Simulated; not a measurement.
# MoCl6K2, PBE: a self-consistent calculation at fixed positions

Program: an electronic-structure code (development build), plane waves with its own PAW datasets. The cell is strained, with displaced atoms. It was generated, and needn't be a real material.

## Input

Lengths are in Å, energies in eV and positions fractional. Keys for the starting density, mixing and convergence are left out.

```yaml
crystal:
  lattice:
    - [0.007747, 5.125193, 5.071049]
    - [5.124784, -0.099835, 5.178631]
    - [4.910164, 5.018156, 0.114784]
  atoms:
    - { symbol: Mo, position: [0.020957, 0.98628, 0.998606] }
    - { symbol: Cl, position: [0.724316, 0.267904, 0.21238] }
    - { symbol: Cl, position: [0.241673, 0.753125, 0.250153] }
    - { symbol: Cl, position: [0.235808, 0.763147, 0.781713] }
    - { symbol: Cl, position: [0.746866, 0.262739, 0.710411] }
    - { symbol: Cl, position: [0.222609, 0.281068, 0.760221] }
    - { symbol: Cl, position: [0.787952, 0.771455, 0.22236] }
    - { symbol: K, position: [0.226489, 0.236157, 0.279758] }
    - { symbol: K, position: [0.78415, 0.750627, 0.707007] }
kpoints:
  mp_grid: { grid: [3, 3, 3], shift: [0.0, 0.0, 0.0] }
magnetization:
  spin_polarized: false
scf:
  occupations: { method: fermi_dirac }
  lower_state_search: "off"
hamiltonian:
  pseudopotentials: { kind: paw }
  xc: pbe
basis:
  ecutwfc: 420
```

## Result

- Free energy: -14519.8504 eV per cell, -1613.3167 eV per atom (its zero depends on the PAW datasets)
- Energy extrapolated to zero smearing: -14519.6850 eV per cell
- Valence electrons: 74
- k-points at the start of the run: 14
- Spin: not polarised

Electrons near each atom are the smooth valence density's integral over a sphere (radii in Å: Mo 1.40, Cl 1.28, K 1.40). The spheres may overlap, only waves up to 11 Å⁻¹ are summed, and the values aren't ionic charges.

| Atom | Electrons |
|---|---|
| Mo 1 | 12.53 |
| Cl 2 | 6.18 |
| Cl 3 | 6.20 |
| Cl 4 | 6.30 |
| Cl 5 | 6.14 |
| Cl 6 | 6.17 |
| Cl 7 | 6.28 |
| K 8 | 7.78 |
| K 9 | 7.78 |

Long-wave Fourier components of the smooth valence density, as its integral over the cell times exp(-iG·r), in electrons:

| h k l | d, Å | Re | Im |
|---|---|---|---|
| 0 1 0 | 6.014 | 11.3 | 0.85 |
| 1 1 1 | 5.858 | 14.1 | -0.53 |
| 1 0 0 | 5.843 | 16.2 | -1.57 |
| 0 0 1 | 5.681 | 10.5 | -0.03 |
| 1 0 1 | 5.118 | 7.64 | -1.46 |
| 1 1 0 | 5.064 | 8.83 | 1.71 |
| 0 1 1 | 5.007 | 8.34 | 0.37 |
| 1 -1 0 | 3.655 | 11.4 | -4.49 |
| 1 2 1 | 3.642 | 12.4 | 5.23 |
| 2 1 1 | 3.605 | 11.5 | 0.32 |
| 0 1 -1 | 3.595 | 11.4 | 3.17 |
| 1 1 2 | 3.508 | 12.4 | -2.45 |
| 1 0 -1 | 3.484 | 11.0 | -2.94 |
| 1 -1 1 | 3.123 | 5.00 | -2.08 |

This state isn't known to be the ground state.
